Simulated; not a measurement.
# Pt2ZnIn, r2SCAN: a self-consistent calculation at fixed positions

Program: an electronic-structure code (development build), plane waves with its own PAW datasets. The cell is a known structure type with other elements put in, at an estimated volume, with no exact symmetry. It was generated, and needn't be a real material.

## Input

Lengths are in Å, energies in eV and positions fractional. Keys for the starting density, mixing and convergence are left out.

```yaml
crystal:
  lattice:
    - [2.96558501, -0.03824739, -0.01510595]
    - [-0.03824739, 2.92761235, 0.01291509]
    - [-0.03771381, 0.03224309, 7.24060854]
  atoms:
    - { symbol: Pt, position: [0.505023, 0.457146, 0.219122] }
    - { symbol: Pt, position: [0.479579, 0.496186, 0.773982] }
    - { symbol: Zn, position: [0.941572, 0.937517, 0.010489] }
    - { symbol: In, position: [0.009035, 0.030017, 0.512607] }
kpoints:
  mp_grid: { grid: [6, 6, 3], shift: [0.0, 0.0, 0.0] }
magnetization:
  spin_polarized: false
scf:
  occupations: { method: fermi_dirac }
  lower_state_search: "off"
hamiltonian:
  pseudopotentials: { kind: paw }
  xc: r2scan
basis:
  ecutwfc: 500
```

## Result

- Free energy: -34012.9117 eV per cell, -8503.2279 eV per atom (its zero depends on the PAW datasets)
- Energy extrapolated to zero smearing: -34012.8923 eV per cell
- Valence electrons: 61
- k-points at the start of the run: 56
- Spin: not polarised

Electrons near each atom are the smooth valence density's integral over a sphere (radii in Å: Pt 1.40, Zn 1.40, In 1.40). The spheres may overlap, only waves up to 11 Å⁻¹ are summed, and the values aren't ionic charges.

| Atom | Electrons |
|---|---|
| Pt 1 | 17.12 |
| Pt 2 | 17.11 |
| Zn 3 | 11.69 |
| In 4 | 11.60 |

Long-wave Fourier components of the smooth valence density, as its integral over the cell times exp(-iG·r), in electrons:

| h k l | d, Å | Re | Im |
|---|---|---|---|
| 0 0 1 | 7.240 | 5.19 | 0.30 |
| 0 0 2 | 3.620 | -6.02 | -3.65 |
| 1 0 0 | 2.965 | -6.19 | 1.57 |
| 0 1 0 | 2.927 | -5.97 | -1.29 |
| 1 0 -1 | 2.753 | -4.66 | 3.11 |
| 1 0 1 | 2.734 | -1.00 | 3.20 |
| 0 1 1 | 2.722 | -4.74 | 3.44 |
| 0 1 -1 | 2.705 | -0.61 | 4.17 |
| 0 0 3 | 2.413 | -7.01 | -0.59 |
| 1 0 -2 | 2.305 | 26.5 | 4.06 |
| 0 1 2 | 2.286 | 26.0 | 2.56 |
| 1 0 2 | 2.282 | 27.5 | 1.84 |
| 0 1 -2 | 2.266 | 26.8 | 4.91 |
| 1 -1 0 | 2.110 | 25.4 | -0.84 |

This state isn't known to be the ground state.
